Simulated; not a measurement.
# Pd4Ge2La4, r2SCAN: a self-consistent calculation at fixed positions

Program: an electronic-structure code (development build), plane waves with its own PAW datasets. The cell is a known structure type with other elements put in, at an estimated volume. It was generated, and needn't be a real material.

## Input

Lengths are in Å, energies in eV and positions fractional. Keys for the starting density, mixing and convergence are left out.

```yaml
crystal:
  lattice:
    - [-5.25894879, 0.0, 2.92103851]
    - [0.0, 0.0, 5.84207701]
    - [0.0, 8.04681227, 2.92103851]
  atoms:
    - { symbol: Pd, position: [0.82116, 0.56043, 0.25272] }
    - { symbol: Pd, position: [0.17884, 0.63431, 0.74728] }
    - { symbol: Pd, position: [0.67884, 0.63159, 0.75272] }
    - { symbol: Pd, position: [0.32116, 0.06315, 0.24728] }
    - { symbol: Ge, position: [0.0, 0.3574, 0.0] }
    - { symbol: Ge, position: [0.5, 0.6074, 0.5] }
    - { symbol: La, position: [0.83136, 0.97979, 0.40606] }
    - { symbol: La, position: [0.16864, 0.21721, 0.59394] }
    - { symbol: La, position: [0.66864, 0.06115, 0.90606] }
    - { symbol: La, position: [0.33136, 0.63585, 0.09394] }
kpoints:
  mp_grid: { grid: [4, 4, 3], shift: [0.5, 0.0, 0.5] }
magnetization:
  spin_polarized: false
scf:
  occupations: { method: cold, width: 0.0369 }
  lower_state_search: "off"
hamiltonian:
  pseudopotentials: { kind: paw }
  xc: r2scan
basis:
  ecutwfc: 500
```

## Result

- Free energy: -61615.6889 eV per cell, -6161.5689 eV per atom (its zero depends on the PAW datasets)
- Energy extrapolated to zero smearing: -61615.6893 eV per cell
- Valence electrons: 144
- k-points at the start of the run: 16
- Spin: not polarised

Electrons near each atom are the smooth valence density's integral over a sphere (radii in Å: Pd 1.40, Ge 1.40, La 1.40). The spheres may overlap, only waves up to 11 Å⁻¹ are summed, and the values aren't ionic charges.

| Atom | Electrons |
|---|---|
| Pd 1 | 17.34 |
| Pd 2 | 17.35 |
| Pd 3 | 17.34 |
| Pd 4 | 17.35 |
| Ge 5 | 12.96 |
| Ge 6 | 12.96 |
| La 7 | 8.15 |
| La 8 | 8.15 |
| La 9 | 8.15 |
| La 10 | 8.15 |

Long-wave Fourier components of the smooth valence density, as its integral over the cell times exp(-iG·r), in electrons:

| h k l | d, Å | Re | Im |
|---|---|---|---|
| 0 1 0 | 4.868 | -26.9 | 17.1 |
| 0 1 1 | 4.868 | -17.1 | -26.9 |
| 1 1 0 | 4.868 | -17.1 | -26.9 |
| 1 1 1 | 4.868 | -26.9 | 17.1 |
| 1 0 1 | 4.402 | 12.2 | 0.00 |
| 1 0 -1 | 4.402 | 12.2 | 0.00 |
| 0 0 2 | 4.023 | -24.8 | 0.00 |
| 0 1 2 | 3.699 | 5.72 | -11.6 |
| 0 1 -1 | 3.699 | 11.6 | 5.72 |
| 1 1 -1 | 3.699 | 5.72 | -11.6 |
| 1 1 2 | 3.699 | 11.6 | 5.72 |
| 1 0 2 | 3.196 | -15.6 | 0.00 |
| 1 0 -2 | 3.196 | 15.6 | 0.00 |
| 1 -1 0 | 2.955 | 1.80 | 0.56 |

This state isn't known to be the ground state.
